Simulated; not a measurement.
# Pb2Ti2O6, r2SCAN: a self-consistent calculation at fixed positions

Program: an electronic-structure code (development build), plane waves with its own PAW datasets. The cell matches entry 2107531 of the Crystallography Open Database, at 1.045 times its volume per atom.

## Input

Lengths are in Å, energies in eV and positions fractional. Keys for the starting density, mixing and convergence are left out.

```yaml
crystal:
  lattice:
    - [4.02344107, 4.02344107, 0.0]
    - [4.02344107, -4.02344107, 0.0]
    - [0.0, 0.0, 4.02344107]
  atoms:
    - { symbol: Pb, position: [0.0, 0.0, 0.0] }
    - { symbol: Pb, position: [0.5, 0.5, 0.0] }
    - { symbol: Ti, position: [0.0, 0.5, 0.5] }
    - { symbol: Ti, position: [0.5, 0.0, 0.5] }
    - { symbol: O, position: [0.25, 0.75, 0.5] }
    - { symbol: O, position: [0.75, 0.25, 0.5] }
    - { symbol: O, position: [0.25, 0.25, 0.5] }
    - { symbol: O, position: [0.75, 0.75, 0.5] }
    - { symbol: O, position: [0.0, 0.5, 0.0] }
    - { symbol: O, position: [0.5, 0.0, 0.0] }
kpoints:
  mp_grid: { grid: [3, 3, 5], shift: [0.5, 0.5, 0.5] }
magnetization:
  spin_polarized: false
scf:
  occupations: { method: fermi_dirac }
hamiltonian:
  pseudopotentials: { kind: paw }
  xc: r2scan
basis:
  ecutwfc: 500
```

## Result

- Free energy: -32271.2172 eV per cell, -3227.1217 eV per atom (its zero depends on the PAW datasets)
- Energy extrapolated to zero smearing: -32271.2172 eV per cell
- Valence electrons: 88
- k-points at the start of the run: 9
- Spin: not polarised

Electrons near each atom are the smooth valence density's integral over a sphere (radii in Å: Pb 1.40, Ti 1.40, O 0.95). The spheres may overlap, only waves up to 11 Å⁻¹ are summed, and the values aren't ionic charges.

| Atom | Electrons |
|---|---|
| Pb 1 | 11.73 |
| Pb 2 | 11.73 |
| Ti 3 | 11.50 |
| Ti 4 | 11.50 |
| O 5 | 5.69 |
| O 6 | 5.69 |
| O 7 | 5.69 |
| O 8 | 5.69 |
| O 9 | 5.69 |
| O 10 | 5.69 |

Long-wave Fourier components of the smooth valence density, as its integral over the cell times exp(-iG·r), in electrons:

| h k l | d, Å | Re | Im |
|---|---|---|---|
| 0 0 1 | 4.023 | -8.70 | 0.00 |
| 1 1 0 | 4.023 | -8.70 | 0.00 |
| 1 -1 0 | 4.023 | -8.70 | 0.00 |
| 0 2 0 | 2.845 | 18.9 | 0.00 |
| 1 1 1 | 2.845 | 18.9 | 0.00 |
| 1 1 -1 | 2.845 | 18.9 | 0.00 |
| 1 -1 1 | 2.845 | 18.9 | 0.00 |
| 1 -1 -1 | 2.845 | 18.9 | 0.00 |
| 2 0 0 | 2.845 | 18.9 | 0.00 |
| 0 2 1 | 2.323 | 21.6 | 0.00 |
| 0 2 -1 | 2.323 | 21.6 | 0.00 |
| 2 0 1 | 2.323 | 21.6 | 0.00 |
| 2 0 -1 | 2.323 | 21.6 | 0.00 |
| 0 0 2 | 2.012 | 36.7 | 0.00 |

This state isn't known to be the ground state.
